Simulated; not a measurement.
# Mg4La4, PBE: a self-consistent calculation at fixed positions

Program: an electronic-structure code (development build), plane waves with its own PAW datasets. The cell is a known structure type with other elements put in, at an estimated volume. It was generated, and needn't be a real material.

## Input

Lengths are in Å, energies in eV and positions fractional. Keys for the starting density, mixing and convergence are left out.

```yaml
crystal:
  lattice:
    - [2.009883, 3.481216, 0.0]
    - [-2.009883, 3.481216, 0.0]
    - [0.0, 0.0, 13.54606]
  atoms:
    - { symbol: Mg, position: [0.0, 0.0, 0.0] }
    - { symbol: Mg, position: [0.0, 0.0, 0.5] }
    - { symbol: Mg, position: [0.3333, 0.3334, 0.75] }
    - { symbol: Mg, position: [0.6666, 0.6667, 0.25] }
    - { symbol: La, position: [0.3333, 0.3334, 0.125] }
    - { symbol: La, position: [0.6666, 0.6667, 0.625] }
    - { symbol: La, position: [0.3333, 0.3334, 0.375] }
    - { symbol: La, position: [0.6667, 0.6667, 0.875] }
kpoints:
  mp_grid: { grid: [5, 5, 2], shift: [0.0, 0.0, 0.0] }
magnetization:
  spin_polarized: false
scf:
  occupations: { method: fermi_dirac }
  lower_state_search: "off"
hamiltonian:
  pseudopotentials: { kind: paw }
  xc: pbe
basis:
  ecutwfc: 420
```

## Result

- Free energy: -32687.3504 eV per cell, -4085.9188 eV per atom (its zero depends on the PAW datasets)
- Energy extrapolated to zero smearing: -32687.2035 eV per cell
- Valence electrons: 84
- k-points at the start of the run: 26
- Spin: not polarised

Electrons near each atom are the smooth valence density's integral over a sphere (radii in Å: Mg 1.40, La 1.40). The spheres may overlap, only waves up to 11 Å⁻¹ are summed, and the values aren't ionic charges.

| Atom | Electrons |
|---|---|
| Mg 1 | 9.31 |
| Mg 2 | 9.31 |
| Mg 3 | 9.31 |
| Mg 4 | 9.31 |
| La 5 | 8.46 |
| La 6 | 8.46 |
| La 7 | 8.46 |
| La 8 | 8.46 |

Long-wave Fourier components of the smooth valence density, as its integral over the cell times exp(-iG·r), in electrons:

| h k l | d, Å | Re | Im |
|---|---|---|---|
| 0 0 2 | 6.773 | 0.06 | 0.00 |
| 0 1 0 | 3.481 | -2.46 | 0.01 |
| 1 0 0 | 3.481 | -2.45 | 0.00 |
| 1 1 0 | 3.481 | -2.45 | 0.00 |
| 0 0 4 | 3.386 | 10.6 | 0.00 |
| 0 1 1 | 3.372 | 1.23 | 0.00 |
| 0 1 -1 | 3.372 | -1.23 | 0.00 |
| 1 0 1 | 3.372 | 1.23 | 0.00 |
| 1 0 -1 | 3.372 | -1.23 | 0.00 |
| 1 1 1 | 3.372 | -1.24 | 0.00 |
| 1 1 -1 | 3.372 | 1.23 | 0.00 |
| 0 1 2 | 3.096 | 21.4 | 0.00 |
| 0 1 -2 | 3.096 | 21.4 | 0.00 |
| 1 0 2 | 3.096 | 21.4 | 0.00 |

This state isn't known to be the ground state.
